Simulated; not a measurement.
# Ba4P7AsZn8, r2SCAN: a self-consistent calculation at fixed positions

Program: an electronic-structure code (development build), plane waves with its own PAW datasets. The cell is a crystal's, with a point defect. It was generated, and needn't be a real material.

## Input

Lengths are in Å, energies in eV and positions fractional. Keys for the starting density, mixing and convergence are left out.

```yaml
crystal:
  lattice:
    - [-0.004203, 8.031429, 0.003281]
    - [8.00313, -0.004203, -0.000829]
    - [2.000414, 2.004107, -6.598186]
  atoms:
    - { symbol: Ba, position: [0.010467, 0.998838, 0.006793] }
    - { symbol: Ba, position: [0.999497, 0.506451, 0.001333] }
    - { symbol: Ba, position: [0.498159, 0.999459, 0.016719] }
    - { symbol: Ba, position: [0.509379, 0.508583, 0.988253] }
    - { symbol: P, position: [0.179648, 0.184139, 0.274356] }
    - { symbol: P, position: [0.188859, 0.677481, 0.270622] }
    - { symbol: P, position: [0.678776, 0.183346, 0.285701] }
    - { symbol: P, position: [0.683331, 0.674165, 0.27425] }
    - { symbol: P, position: [0.312197, 0.323851, 0.739197] }
    - { symbol: P, position: [0.31088, 0.825474, 0.733804] }
    - { symbol: As, position: [0.814572, 0.312631, 0.728239] }
    - { symbol: P, position: [0.834154, 0.822855, 0.709865] }
    - { symbol: Zn, position: [0.367374, 0.135374, 0.5016] }
    - { symbol: Zn, position: [0.367665, 0.629814, 0.497333] }
    - { symbol: Zn, position: [0.878218, 0.11716, 0.501836] }
    - { symbol: Zn, position: [0.87811, 0.623147, 0.495854] }
    - { symbol: Zn, position: [0.127566, 0.375225, 0.511452] }
    - { symbol: Zn, position: [0.112521, 0.870791, 0.502039] }
    - { symbol: Zn, position: [0.616738, 0.375456, 0.508751] }
    - { symbol: Zn, position: [0.621382, 0.882217, 0.505834] }
kpoints:
  mp_grid: { grid: [3, 3, 3], shift: [0.5, 0.5, 0.0] }
magnetization:
  spin_polarized: false
scf:
  occupations: { method: fermi_dirac }
  lower_state_search: "off"
hamiltonian:
  pseudopotentials: { kind: paw }
  xc: r2scan
total_charge: 1
basis:
  ecutwfc: 500
```

## Result

- Free energy: -60667.1016 eV per cell, -3033.3551 eV per atom (its zero depends on the PAW datasets)
- Energy extrapolated to zero smearing: -60667.0217 eV per cell
- Valence electrons: 185
- k-points at the start of the run: 14
- Spin: not polarised

Electrons near each atom are the smooth valence density's integral over a sphere (radii in Å: Ba 1.40, P 1.39, As 1.40, Zn 1.40). The spheres may overlap, only waves up to 11 Å⁻¹ are summed, and the values aren't ionic charges.

| Atom | Electrons |
|---|---|
| Ba 1 | 7.36 |
| Ba 2 | 7.36 |
| Ba 3 | 7.35 |
| Ba 4 | 7.35 |
| P 5 | 4.55 |
| P 6 | 4.58 |
| P 7 | 4.56 |
| P 8 | 4.53 |
| P 9 | 4.57 |
| P 10 | 4.52 |
| As 11 | 14.26 |
| P 12 | 4.65 |
| Zn 13 | 11.29 |
| Zn 14 | 11.28 |
| Zn 15 | 11.41 |
| Zn 16 | 11.32 |
| Zn 17 | 11.33 |
| Zn 18 | 11.40 |
| Zn 19 | 11.34 |
| Zn 20 | 11.25 |

Long-wave Fourier components of the smooth valence density, as its integral over the cell times exp(-iG·r), in electrons:

| h k l | d, Å | Re | Im |
|---|---|---|---|
| 1 0 0 | 7.685 | 5.25 | 7.26 |
| 0 1 0 | 7.658 | -3.69 | -8.49 |
| 0 0 1 | 6.599 | -63.4 | 10.6 |
| 1 0 1 | 5.929 | -10.0 | 2.77 |
| 0 1 1 | 5.921 | 9.78 | -2.76 |
| 1 -1 0 | 5.672 | -8.09 | -1.03 |
| 1 1 0 | 5.207 | 7.05 | -4.62 |
| 1 1 1 | 5.206 | 5.16 | 4.32 |
| 1 0 -1 | 4.413 | 6.55 | -4.93 |
| 0 1 -1 | 4.406 | -9.40 | 5.97 |
| 1 -1 -1 | 4.303 | 0.22 | 7.53 |
| 1 -1 1 | 4.300 | -0.49 | -8.88 |
| 2 0 0 | 3.843 | 0.26 | 5.43 |
| 2 0 1 | 3.841 | -0.10 | -8.23 |

This state isn't known to be the ground state.
